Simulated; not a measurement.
# BiKS2, a composed functional: a self-consistent calculation at fixed positions

Program: an electronic-structure code (development build), plane waves with its own PAW datasets. The cell is a slab in vacuum. It was generated, and needn't be a real material.

## Input

Lengths are in Å, energies in eV and positions fractional. Keys for the starting density, mixing and convergence are left out.

```yaml
crystal:
  lattice:
    - [4.189988, 0.0, 0.0]
    - [0.006233, -7.817465, 0.0]
    - [0.0, 0.0, 10.98635]
  atoms:
    - { symbol: Bi, position: [0.393701, 0.894202, 0.234192] }
    - { symbol: K, position: [0.87847, 0.418201, 0.244669] }
    - { symbol: S, position: [0.355935, 0.190478, 0.076457] }
    - { symbol: S, position: [0.896591, 0.751148, 0.089756] }
kpoints:
  mp_grid: { grid: [4, 3, 1], shift: [0.5, 0.5, 0.0] }
magnetization:
  spin_polarized: false
scf:
  occupations: { method: gaussian, width: 0.0383 }
  lower_state_search: "off"
hamiltonian:
  pseudopotentials: { kind: paw }
  xc:
    exchange: { pbe: { weight: 1.0, kappa: 0.647, mu: 0.1116 } }
    correlation: pbe
basis:
  ecutwfc: 420
```

## Result

- Free energy: -15467.9256 eV per cell, -3866.9814 eV per atom (its zero depends on the PAW datasets)
- Energy extrapolated to zero smearing: -15467.9256 eV per cell
- Valence electrons: 36
- k-points at the start of the run: 6
- Spin: not polarised

Electrons near each atom are the smooth valence density's integral over a sphere (radii in Å: Bi 1.40, K 1.40, S 1.32). The spheres may overlap, only waves up to 11 Å⁻¹ are summed, and the values aren't ionic charges.

| Atom | Electrons |
|---|---|
| Bi 1 | 12.60 |
| K 2 | 7.82 |
| S 3 | 4.96 |
| S 4 | 5.01 |

Long-wave Fourier components of the smooth valence density, as its integral over the cell times exp(-iG·r), in electrons:

| h k l | d, Å | Re | Im |
|---|---|---|---|
| 0 0 1 | 10.986 | 11.9 | -28.0 |
| 0 1 0 | 7.817 | 5.71 | 4.55 |
| 0 1 1 | 6.370 | 6.94 | -3.60 |
| 0 1 -1 | 6.370 | -2.02 | 4.76 |
| 0 0 2 | 5.493 | -14.2 | -11.3 |
| 0 1 2 | 4.495 | -0.09 | -6.25 |
| 0 1 -2 | 4.495 | -3.12 | -1.25 |
| 1 0 0 | 4.190 | -2.77 | -2.68 |
| 1 0 1 | 3.915 | -2.08 | 1.69 |
| 1 0 -1 | 3.915 | 1.92 | -3.82 |
| 0 2 0 | 3.909 | -0.97 | 12.2 |
| 1 1 0 | 3.694 | -9.38 | -11.1 |
| 1 -1 0 | 3.692 | -11.3 | -7.30 |
| 0 2 1 | 3.683 | 8.28 | -3.16 |

This state isn't known to be the ground state.
